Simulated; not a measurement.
# Bi4Sm2Ru2, PBE: a self-consistent calculation at fixed positions

Program: an electronic-structure code (development build), plane waves with its own PAW datasets. The cell is a known structure type with other elements put in, then strained and with its atoms displaced. It was generated, and needn't be a real material.

## Input

Lengths are in Å, energies in eV and positions fractional. Keys for the starting density, mixing and convergence are left out.

```yaml
crystal:
  lattice:
    - [4.543754, -0.00046, -0.000241]
    - [-0.00046, 4.537488, 0.010553]
    - [-0.000511, 0.022366, 9.616174]
  atoms:
    - { symbol: Bi, position: [0.260285, 0.225206, 0.826788] }
    - { symbol: Bi, position: [0.778034, 0.734923, 0.202785] }
    - { symbol: Sm, position: [0.741308, 0.748173, 0.746891] }
    - { symbol: Sm, position: [0.256863, 0.257936, 0.245321] }
    - { symbol: Bi, position: [0.761776, 0.231225, 0.533129] }
    - { symbol: Bi, position: [0.221122, 0.699559, 0.514282] }
    - { symbol: Ru, position: [0.751276, 0.243958, 0.973037] }
    - { symbol: Ru, position: [0.196905, 0.7919, 0.998494] }
kpoints:
  mp_grid: { grid: [4, 4, 2], shift: [0.0, 0.0, 0.5] }
magnetization:
  spin_polarized: false
scf:
  occupations: { method: fermi_dirac }
  lower_state_search: "off"
hamiltonian:
  pseudopotentials: { kind: paw }
  xc: pbe
basis:
  ecutwfc: 420
```

## Result

- Free energy: -77824.9231 eV per cell, -9728.1154 eV per atom (its zero depends on the PAW datasets)
- Energy extrapolated to zero smearing: -77824.1435 eV per cell
- Valence electrons: 124
- k-points at the start of the run: 16
- Spin: not polarised

Electrons near each atom are the smooth valence density's integral over a sphere (radii in Å: Bi 1.40, Sm 1.40, Ru 1.40). The spheres may overlap, only waves up to 11 Å⁻¹ are summed, and the values aren't ionic charges.

| Atom | Electrons |
|---|---|
| Bi 1 | 13.10 |
| Bi 2 | 12.92 |
| Sm 3 | 13.83 |
| Sm 4 | 13.70 |
| Bi 5 | 12.96 |
| Bi 6 | 12.95 |
| Ru 7 | 14.98 |
| Ru 8 | 14.99 |

Long-wave Fourier components of the smooth valence density, as its integral over the cell times exp(-iG·r), in electrons:

| h k l | d, Å | Re | Im |
|---|---|---|---|
| 0 0 1 | 9.616 | 13.3 | 5.87 |
| 0 0 2 | 4.808 | 6.75 | -0.25 |
| 1 0 0 | 4.544 | 7.16 | 0.79 |
| 0 1 0 | 4.537 | 1.61 | -0.73 |
| 0 1 1 | 4.111 | 6.02 | 0.62 |
| 1 0 -1 | 4.108 | 8.15 | 0.25 |
| 1 0 1 | 4.108 | -4.78 | -3.89 |
| 0 1 -1 | 4.096 | 6.17 | -5.12 |
| 0 1 2 | 3.308 | 14.9 | -0.01 |
| 1 0 -2 | 3.303 | -4.72 | -0.95 |
| 1 0 2 | 3.302 | 16.0 | -4.40 |
| 0 1 -2 | 3.292 | -11.1 | -3.64 |
| 1 -1 0 | 3.211 | -0.63 | -6.18 |
| 1 1 0 | 3.210 | 1.21 | 5.64 |

This state isn't known to be the ground state.
